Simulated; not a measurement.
# Ca2Mo2O8, r2SCAN with spin-orbit coupling: a self-consistent calculation at fixed positions

Program: an electronic-structure code (development build), plane waves with its own PAW datasets. The cell is strained, with displaced atoms. It was generated, and needn't be a real material.

## Input

Lengths are in Å, energies in eV and positions fractional. Keys for the starting density, mixing and convergence are left out.

```yaml
crystal:
  lattice:
    - [-2.72500759, 5.45038743, 2.68945918]
    - [2.53599803, -5.42470063, 2.53689558]
    - [2.63868234, 5.38434342, -2.63674682]
  atoms:
    - { symbol: Ca, position: [0.62184613, 0.27748358, 0.87149439] }
    - { symbol: Ca, position: [0.38258528, 0.7400672, 0.12661993] }
    - { symbol: Mo, position: [0.10948479, 0.24942855, 0.38907183] }
    - { symbol: Mo, position: [0.88174779, 0.72842547, 0.63543063] }
    - { symbol: O, position: [0.16826383, 0.1155637, 0.87131457] }
    - { symbol: O, position: [0.7537647, 0.36667009, 0.55128693] }
    - { symbol: O, position: [0.83332344, 0.89533417, 0.11371358] }
    - { symbol: O, position: [0.26220985, 0.65592622, 0.4636673] }
    - { symbol: O, position: [0.04855636, 0.30615526, 0.71516378] }
    - { symbol: O, position: [0.39050429, 0.1559812, 0.20470751] }
    - { symbol: O, position: [0.95696584, 0.68381251, 0.30120922] }
    - { symbol: O, position: [0.58168504, 0.80890031, 0.81378454] }
kpoints:
  mp_grid: { grid: [4, 5, 4], shift: [0.0, 0.5, 0.5] }
magnetization:
  noncollinear: true
  spin_orbit: true
scf:
  occupations: { method: fermi_dirac }
hamiltonian:
  pseudopotentials: { kind: paw_fr }
  xc: r2scan
basis:
  ecutwfc: 500
```

## Result

- Free energy: -18119.7926 eV per cell, -1509.9827 eV per atom (its zero depends on the PAW datasets)
- Energy extrapolated to zero smearing: -18119.7926 eV per cell
- Valence electrons: 96
- k-points at the start of the run: 40
- Spin: spinor wavefunctions, with every site's spin moment under 0.01 μB

Electrons near each atom are the smooth valence density's integral over a sphere (radii in Å: Ca 1.40, Mo 1.40, O 0.95). The spheres may overlap, only waves up to 11 Å⁻¹ are summed, and the values aren't ionic charges.

| Atom | Electrons |
|---|---|
| Ca 1 | 8.52 |
| Ca 2 | 8.68 |
| Mo 3 | 14.05 |
| Mo 4 | 15.18 |
| O 5 | 6.08 |
| O 6 | 6.19 |
| O 7 | 5.97 |
| O 8 | 5.82 |
| O 9 | 5.72 |
| O 10 | 5.60 |
| O 11 | 5.68 |
| O 12 | 5.62 |

Long-wave Fourier components of the smooth valence density, as its integral over the cell times exp(-iG·r), in electrons:

| h k l | d, Å | Re | Im |
|---|---|---|---|
| 1 -1 1 | 5.417 | 5.06 | 2.25 |
| 1 0 0 | 4.721 | 11.2 | -0.46 |
| 1 -1 0 | 4.692 | 5.62 | -0.70 |
| 0 1 -1 | 4.687 | 10.9 | 3.76 |
| 0 0 1 | 4.636 | -6.08 | 1.93 |
| 1 0 -1 | 3.779 | -3.91 | 0.23 |
| 0 1 0 | 3.575 | -0.23 | 0.71 |
| 2 -1 0 | 3.126 | 29.7 | -0.62 |
| 0 1 -2 | 3.074 | -23.5 | -0.56 |
| 1 -2 1 | 2.990 | 27.3 | -2.32 |
| 2 -1 1 | 2.983 | -3.27 | 2.79 |
| 2 -2 1 | 2.982 | 6.58 | -2.05 |
| 1 0 1 | 2.978 | -26.8 | 1.16 |
| 1 -2 2 | 2.957 | -2.65 | 3.60 |

This state isn't known to be the ground state.
